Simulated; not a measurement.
# Ag4Cu2Rb2, HSE06: a self-consistent calculation at fixed positions

Program: an electronic-structure code (development build), plane waves with its own PAW datasets. The cell is a known structure type with other elements put in, then strained and with its atoms displaced. It was generated, and needn't be a real material.

## Input

Lengths are in Å, energies in eV and positions fractional. Keys for the starting density, mixing and convergence are left out.

```yaml
crystal:
  lattice:
    - [3.894597, 5.648218, -0.065234]
    - [3.631954, -5.473344, -0.232652]
    - [0.187664, -0.070225, -4.580837]
  atoms:
    - { symbol: Ag, position: [0.624521, 0.819794, 0.702808] }
    - { symbol: Ag, position: [0.384745, 0.234015, 0.236714] }
    - { symbol: Ag, position: [0.806317, 0.597832, 0.247798] }
    - { symbol: Ag, position: [0.187319, 0.394763, 0.75426] }
    - { symbol: Cu, position: [0.656741, 0.355069, 0.750866] }
    - { symbol: Cu, position: [0.346037, 0.687975, 0.233766] }
    - { symbol: Rb, position: [0.131671, 0.857222, 0.73975] }
    - { symbol: Rb, position: [0.89085, 0.144685, 0.255196] }
kpoints:
  mp_grid: { grid: [2, 2, 3], shift: [0, 0, 0] }
magnetization:
  spin_polarized: false
scf:
  occupations: { method: gaussian, width: 0.0347 }
hamiltonian:
  pseudopotentials: { kind: paw }
  xc: hse06
basis:
  ecutwfc: 420
```

## Result

The hybrid ran on the mesh above. Its free energy and density were then corrected to a 3×3×4 mesh, by adding the change that a PBE run showed between the two meshes.

- Free energy: -50158.7330 eV per cell, -6269.8416 eV per atom (its zero depends on the PAW datasets)
- Valence electrons: 132
- k-points at the start of the run: 8
- Spin: not polarised

Electrons near each atom are the smooth valence density's integral over a sphere (radii in Å: Ag 1.40, Cu 1.40, Rb 1.40). The spheres may overlap, only waves up to 11 Å⁻¹ are summed, and the values aren't ionic charges.

| Atom | Electrons |
|---|---|
| Ag 1 | 17.97 |
| Ag 2 | 17.99 |
| Ag 3 | 17.99 |
| Ag 4 | 17.98 |
| Cu 5 | 18.20 |
| Cu 6 | 18.17 |
| Rb 7 | 7.55 |
| Rb 8 | 7.55 |

Long-wave Fourier components of the smooth valence density, as its integral over the cell times exp(-iG·r), in electrons:

| h k l | d, Å | Re | Im |
|---|---|---|---|
| 1 0 0 | 6.362 | -22.0 | 0.42 |
| 0 1 0 | 6.081 | -27.2 | 0.17 |
| 1 -1 0 | 5.554 | 7.75 | 0.31 |
| 0 0 1 | 4.568 | -1.45 | -0.55 |
| 0 1 1 | 3.810 | 6.11 | -2.75 |
| 1 0 1 | 3.802 | -10.5 | -3.93 |
| 1 1 0 | 3.751 | -7.18 | -1.56 |
| 1 0 -1 | 3.626 | 12.5 | -6.20 |
| 1 -1 -1 | 3.587 | 12.1 | -2.58 |
| 0 1 -1 | 3.513 | -12.5 | -4.82 |
| 1 -1 1 | 3.472 | -14.6 | -3.85 |
| 2 -1 0 | 3.386 | 24.6 | 2.10 |
| 1 -2 0 | 3.258 | 25.4 | 16.8 |
| 2 0 0 | 3.181 | -28.3 | -0.76 |

This state isn't known to be the ground state.
